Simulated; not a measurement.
# O7Sc2Si2, r2SCAN: a self-consistent calculation at fixed positions

Program: an electronic-structure code (development build), plane waves with its own PAW datasets. The cell is a slab in vacuum. It was generated, and needn't be a real material.

## Input

Lengths are in Å, energies in eV and positions fractional. Keys for the starting density, mixing and convergence are left out.

```yaml
crystal:
  lattice:
    - [4.757979, 0.0, 0.0]
    - [2.403996, -10.589013, 0.0]
    - [0.0, 0.0, 19.23575399]
  atoms:
    - { symbol: O, position: [0.805727, 0.235062, 0.47744732] }
    - { symbol: O, position: [0.281787, 0.525205, 0.55058063] }
    - { symbol: O, position: [0.2098, 0.196865, 0.55674169] }
    - { symbol: O, position: [0.814742, 0.895856, 0.49425004] }
    - { symbol: O, position: [0.51099, 0.704423, 0.51788663] }
    - { symbol: O, position: [0.265935, 0.382532, 0.44188546] }
    - { symbol: O, position: [0.738528, 0.490259, 0.45944771] }
    - { symbol: Sc, position: [0.042803, 0.051628, 0.51860249] }
    - { symbol: Sc, position: [0.03168, 0.373712, 0.53201327] }
    - { symbol: Si, position: [0.653315, 0.827189, 0.55811454] }
    - { symbol: Si, position: [0.396182, 0.585195, 0.486387] }
kpoints:
  mp_grid: { grid: [4, 2, 1], shift: [0.5, 0.5, 0.0] }
magnetization:
  spin_polarized: false
scf:
  occupations: { method: fermi_dirac, width: 0.0121 }
  lower_state_search: "off"
hamiltonian:
  pseudopotentials: { kind: paw }
  xc: r2scan
efield:
  axis: 3
  dipole_correction: true
  amplitude: -0.222
basis:
  ecutwfc: 500
```

## Result

- Free energy: -9535.8246 eV per cell, -866.8931 eV per atom (its zero depends on the PAW datasets)
- Energy extrapolated to zero smearing: -9535.8237 eV per cell
- Valence electrons: 72
- k-points at the start of the run: 4
- Spin: not polarised

Electrons near each atom are the smooth valence density's integral over a sphere (radii in Å: O 0.95, Sc 1.40, Si 1.40). The spheres may overlap, only waves up to 11 Å⁻¹ are summed, and the values aren't ionic charges.

| Atom | Electrons |
|---|---|
| O 1 | 5.39 |
| O 2 | 5.83 |
| O 3 | 5.61 |
| O 4 | 5.68 |
| O 5 | 5.85 |
| O 6 | 5.31 |
| O 7 | 5.58 |
| Sc 8 | 9.36 |
| Sc 9 | 9.73 |
| Si 10 | 4.00 |
| Si 11 | 5.65 |

Long-wave Fourier components of the smooth valence density, as the integral over the cell of the density times exp(-iG·r), in electrons:

| h k l | d, Å | Re | Im |
|---|---|---|---|
| 0 0 1 | 19.236 | -69.1 | 4.29 |
| 0 1 0 | 10.589 | -9.63 | -11.5 |
| 0 0 2 | 9.618 | 60.9 | -7.77 |
| 0 1 1 | 9.276 | 8.45 | 12.9 |
| 0 1 -1 | 9.276 | 9.38 | 8.81 |
| 0 1 2 | 7.120 | -6.13 | -12.7 |
| 0 1 -2 | 7.120 | -7.55 | -5.45 |
| 0 0 3 | 6.412 | -49.3 | 9.94 |
| 0 1 3 | 5.485 | 3.04 | 10.6 |
| 0 1 -3 | 5.485 | 4.36 | 1.90 |
| 0 2 0 | 5.295 | 4.42 | 5.73 |
| 0 2 1 | 5.105 | -1.83 | -6.45 |
| 0 2 -1 | 5.105 | -6.80 | -4.24 |
| 0 0 4 | 4.809 | 36.1 | -10.8 |

This state isn't known to be the ground state.
